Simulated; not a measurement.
# Dy4InSn4Ni2, r2SCAN: a self-consistent calculation at fixed positions

Program: an electronic-structure code (development build), plane waves with its own PAW datasets. The cell is disordered. It was generated, and needn't be a real material.

## Input

Lengths are in Å, energies in eV and positions fractional. Keys for the starting density, mixing and convergence are left out.

```yaml
crystal:
  lattice:
    - [5.993655, 2.18906, -0.667913]
    - [-4.943303, 4.278486, -0.123927]
    - [0.990435, -1.057377, 7.438364]
  atoms:
    - { symbol: Dy, position: [0.578206, 0.695361, 0.386969] }
    - { symbol: Dy, position: [0.573521, 0.005328, 0.104793] }
    - { symbol: Dy, position: [0.086368, 0.021359, 0.229918] }
    - { symbol: Dy, position: [0.076101, 0.497433, 0.101463] }
    - { symbol: In, position: [0.331342, 0.576194, 0.710286] }
    - { symbol: Sn, position: [0.531598, 0.046138, 0.72484] }
    - { symbol: Sn, position: [0.8901, 0.225057, 0.527561] }
    - { symbol: Sn, position: [0.971574, 0.667037, 0.583345] }
    - { symbol: Sn, position: [0.154275, 0.125647, 0.736533] }
    - { symbol: Ni, position: [0.517483, 0.284766, 0.504452] }
    - { symbol: Ni, position: [0.437942, 0.349557, 0.038813] }
kpoints:
  mp_grid: { grid: [3, 3, 3], shift: [0.0, 0.0, 0.5] }
magnetization:
  spin_polarized: false
scf:
  occupations: { method: fermi_dirac, width: 0.0186 }
hamiltonian:
  pseudopotentials: { kind: paw }
  xc: r2scan
basis:
  ecutwfc: 500
```

## Result

- Free energy: -83906.5333 eV per cell, -7627.8667 eV per atom (its zero depends on the PAW datasets)
- Energy extrapolated to zero smearing: -83906.4978 eV per cell
- Valence electrons: 185
- k-points at the start of the run: 14
- Spin: not polarised

Electrons near each atom are the smooth valence density's integral over a sphere (radii in Å: Dy 1.40, In 1.40, Sn 1.40, Ni 1.38). The spheres may overlap, only waves up to 11 Å⁻¹ are summed, and the values aren't ionic charges.

| Atom | Electrons |
|---|---|
| Dy 1 | 17.98 |
| Dy 2 | 17.93 |
| Dy 3 | 17.89 |
| Dy 4 | 17.86 |
| In 5 | 11.76 |
| Sn 6 | 12.57 |
| Sn 7 | 12.69 |
| Sn 8 | 12.49 |
| Sn 9 | 12.56 |
| Ni 10 | 17.63 |
| Ni 11 | 17.47 |

Long-wave Fourier components of the smooth valence density, as its integral over the cell times exp(-iG·r), in electrons:

| h k l | d, Å | Re | Im |
|---|---|---|---|
| 0 0 1 | 7.328 | -12.2 | -10.8 |
| 1 0 0 | 5.562 | -22.1 | -12.7 |
| 0 1 0 | 5.546 | 3.63 | -24.6 |
| 1 -1 0 | 5.542 | 4.05 | 1.38 |
| 0 1 -1 | 5.085 | -4.75 | -3.57 |
| 1 0 -1 | 4.788 | -9.68 | -17.5 |
| 1 -1 1 | 4.660 | -4.90 | -3.11 |
| 1 -1 -1 | 4.214 | -12.9 | 17.8 |
| 1 0 1 | 4.142 | 6.79 | -22.9 |
| 0 1 1 | 3.965 | 9.96 | -9.79 |
| 0 0 2 | 3.664 | 11.5 | -44.9 |
| 0 1 -2 | 3.491 | -17.8 | -19.6 |
| 1 0 -2 | 3.294 | -9.21 | 35.2 |
| 1 1 -1 | 3.228 | -10.5 | 17.2 |

This state isn't known to be the ground state.
